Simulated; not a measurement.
# La2Ni2Hg2P2, PBE: a self-consistent calculation at fixed positions

Program: an electronic-structure code (development build), plane waves with its own PAW datasets. The cell is a known structure type with other elements put in, at an estimated volume. It was generated, and needn't be a real material.

## Input

Lengths are in Å, energies in eV and positions fractional. Keys for the starting density, mixing and convergence are left out.

```yaml
crystal:
  lattice:
    - [4.385525, 0.0, 0.0]
    - [0.0, 4.385525, 0.0]
    - [0.0, 0.0, 8.779505]
  atoms:
    - { symbol: La, position: [0.25, 0.25, 0.1531] }
    - { symbol: La, position: [0.75, 0.75, 0.8469] }
    - { symbol: Ni, position: [0.75, 0.25, 0.5] }
    - { symbol: Ni, position: [0.25, 0.75, 0.5] }
    - { symbol: Hg, position: [0.75, 0.25, 0.0] }
    - { symbol: Hg, position: [0.25, 0.75, 0.0] }
    - { symbol: P, position: [0.25, 0.25, 0.626] }
    - { symbol: P, position: [0.75, 0.75, 0.374] }
kpoints:
  mp_grid: { grid: [4, 4, 2], shift: [0.5, 0.5, 0.5] }
magnetization:
  spin_polarized: false
scf:
  occupations: { method: fermi_dirac }
  lower_state_search: "off"
hamiltonian:
  pseudopotentials: { kind: paw }
  xc: pbe
basis:
  ecutwfc: 420
```

## Result

- Free energy: -53311.6999 eV per cell, -6663.9625 eV per atom (its zero depends on the PAW datasets)
- Energy extrapolated to zero smearing: -53311.5786 eV per cell
- Valence electrons: 108
- k-points at the start of the run: 3
- Spin: not polarised

Electrons near each atom are the smooth valence density's integral over a sphere (radii in Å: La 1.40, Ni 1.38, Hg 1.40, P 1.39). The spheres may overlap, only waves up to 11 Å⁻¹ are summed, and the values aren't ionic charges.

| Atom | Electrons |
|---|---|
| La 1 | 8.73 |
| La 2 | 8.73 |
| Ni 3 | 17.44 |
| Ni 4 | 17.44 |
| Hg 5 | 19.29 |
| Hg 6 | 19.29 |
| P 7 | 4.31 |
| P 8 | 4.31 |

Long-wave Fourier components of the smooth valence density, as its integral over the cell times exp(-iG·r), in electrons:

| h k l | d, Å | Re | Im |
|---|---|---|---|
| 0 0 1 | 8.780 | 7.64 | 0.00 |
| 0 0 2 | 4.390 | 58.3 | 0.00 |
| 0 1 1 | 3.923 | -5.63 | 0.00 |
| 0 1 -1 | 3.923 | 5.63 | 0.00 |
| 1 0 1 | 3.923 | -5.63 | 0.00 |
| 1 0 -1 | 3.923 | 5.63 | 0.00 |
| 0 1 2 | 3.103 | -11.7 | 0.00 |
| 0 1 -2 | 3.103 | 11.7 | 0.00 |
| 1 0 2 | 3.103 | -11.7 | 0.00 |
| 1 0 -2 | 3.103 | 11.7 | 0.00 |
| 1 1 0 | 3.101 | 41.0 | 0.00 |
| 1 -1 0 | 3.101 | -41.0 | 0.00 |
| 0 0 3 | 2.926 | -7.50 | 0.00 |
| 1 1 1 | 2.924 | -4.65 | 0.00 |

This state isn't known to be the ground state.
